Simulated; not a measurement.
# NaTe, r2SCAN: a self-consistent calculation at fixed positions

Program: an electronic-structure code (development build), plane waves with its own PAW datasets. The cell is a known structure type with other elements put in, at an estimated volume. It was generated, and needn't be a real material.

## Input

Lengths are in Å, energies in eV and positions fractional. Keys for the starting density, mixing and convergence are left out.

```yaml
crystal:
  lattice:
    - [4.354462, 0.0, 0.0]
    - [1.625571, 4.039664, 0.0]
    - [1.625571, 1.098109, 3.887542]
  atoms:
    - { symbol: Na, position: [0.0, 0.0, 0.0] }
    - { symbol: Te, position: [0.5, 0.5, 0.5] }
kpoints:
  mp_grid: { grid: [5, 5, 5], shift: [0.0, 0.0, 0.0] }
magnetization:
  spin_polarized: false
scf:
  occupations: { method: fermi_dirac, width: 0.0364 }
  lower_state_search: "off"
hamiltonian:
  pseudopotentials: { kind: paw }
  xc: r2scan
basis:
  ecutwfc: 500
```

## Result

- Free energy: -8484.4749 eV per cell, -4242.2375 eV per atom (its zero depends on the PAW datasets)
- Energy extrapolated to zero smearing: -8484.4704 eV per cell
- Valence electrons: 25
- k-points at the start of the run: 19
- Spin: not polarised

Electrons near each atom are the smooth valence density's integral over a sphere (radii in Å: Na 1.40, Te 1.40). The spheres may overlap, only waves up to 11 Å⁻¹ are summed, and the values aren't ionic charges.

| Atom | Electrons |
|---|---|
| Na 1 | 8.20 |
| Te 2 | 13.98 |

Long-wave Fourier components of the smooth valence density, as its integral over the cell times exp(-iG·r), in electrons:

| h k l | d, Å | Re | Im |
|---|---|---|---|
| 0 1 0 | 3.888 | -4.11 | 0.00 |
| 0 0 1 | 3.888 | -4.11 | 0.00 |
| 1 0 0 | 3.888 | -4.11 | 0.00 |
| 1 1 1 | 3.323 | -3.34 | 0.00 |
| 0 1 1 | 3.221 | 16.7 | 0.00 |
| 1 1 0 | 3.221 | 16.7 | 0.00 |
| 1 0 1 | 3.221 | 16.7 | 0.00 |
| 0 1 -1 | 2.438 | 13.6 | 0.00 |
| 1 -1 0 | 2.438 | 13.6 | 0.00 |
| 1 0 -1 | 2.438 | 13.6 | 0.00 |
| 1 1 2 | 2.146 | 12.2 | 0.00 |
| 1 2 1 | 2.146 | 12.2 | 0.00 |
| 2 1 1 | 2.146 | 12.2 | 0.00 |
| 1 1 -1 | 2.065 | -0.68 | 0.00 |

This state isn't known to be the ground state.
